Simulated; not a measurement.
# Mn2P2, PBE: a self-consistent calculation at fixed positions

Program: an electronic-structure code (development build), plane waves with its own PAW datasets. The cell is a known structure type with other elements put in, at an estimated volume. It was generated, and needn't be a real material.

## Input

Lengths are in Å, energies in eV and positions fractional. Keys for the starting density, mixing and convergence are left out.

```yaml
crystal:
  lattice:
    - [5.12023293, 2.56011647, 2.56011647]
    - [2.56011647, 5.12023293, 2.56011647]
    - [2.56011647, 2.56011647, 5.12023293]
  atoms:
    - { symbol: Mn, position: [0.0, 0.0, 0.0], spin: 4.0 }
    - { symbol: Mn, position: [0.5, 0.5, 0.5], spin: -4.0 }
    - { symbol: P, position: [0.25, 0.25, 0.25] }
    - { symbol: P, position: [0.75, 0.75, 0.75] }
kpoints:
  mp_grid: { grid: [6, 6, 6], shift: [0.5, 0.5, 0.5] }
magnetization:
  spin_polarized: true
scf:
  occupations: { method: fermi_dirac, width: 0.0115 }
hamiltonian:
  pseudopotentials: { kind: paw }
  xc: pbe
basis:
  ecutwfc: 420
```

## Result

- Free energy: -9309.6241 eV per cell, -2327.4060 eV per atom (its zero depends on the PAW datasets)
- Energy extrapolated to zero smearing: -9309.6235 eV per cell
- Valence electrons: 40
- k-points at the start of the run: 28
- Spin: collinear
- Total spin moment of the cell: about -7.4 μB

Electrons near each atom are the smooth valence density's integral over a sphere (radii in Å: Mn 1.40, P 1.39). The spheres may overlap, only waves up to 11 Å⁻¹ are summed, and the values aren't ionic charges. The spin moments are the program's own, from other spheres that don't overlap.

| Atom | Electrons | Spin moment, μB |
|---|---|---|
| Mn 1 | 14.19 | -3.59 |
| Mn 2 | 14.19 | -3.59 |
| P 3 | 4.54 | 0.10 |
| P 4 | 4.54 | 0.10 |

Long-wave Fourier components of the smooth valence density, as the integral over the cell of the density times exp(-iG·r), in electrons:

| h k l | d, Å | Re | Im |
|---|---|---|---|
| 2 2 2 | 2.956 | 17.0 | 0.00 |
| 0 1 1 | 2.956 | 17.0 | 0.00 |
| 1 0 1 | 2.956 | 17.0 | 0.00 |
| 1 1 0 | 2.956 | 17.0 | 0.00 |
| 1 2 1 | 2.560 | 20.8 | 0.00 |
| 1 1 2 | 2.560 | 20.8 | 0.00 |
| 2 1 1 | 2.560 | 20.8 | 0.00 |
| 2 3 3 | 1.810 | 13.6 | 0.00 |
| 3 3 2 | 1.810 | 13.6 | 0.00 |
| 3 2 3 | 1.810 | 13.6 | 0.00 |
| 1 0 -1 | 1.810 | 13.6 | 0.00 |
| 0 1 -1 | 1.810 | 13.6 | 0.00 |
| 1 -1 0 | 1.810 | 13.6 | 0.00 |
| 3 4 3 | 1.544 | 11.3 | 0.00 |

This state isn't known to be the ground state.
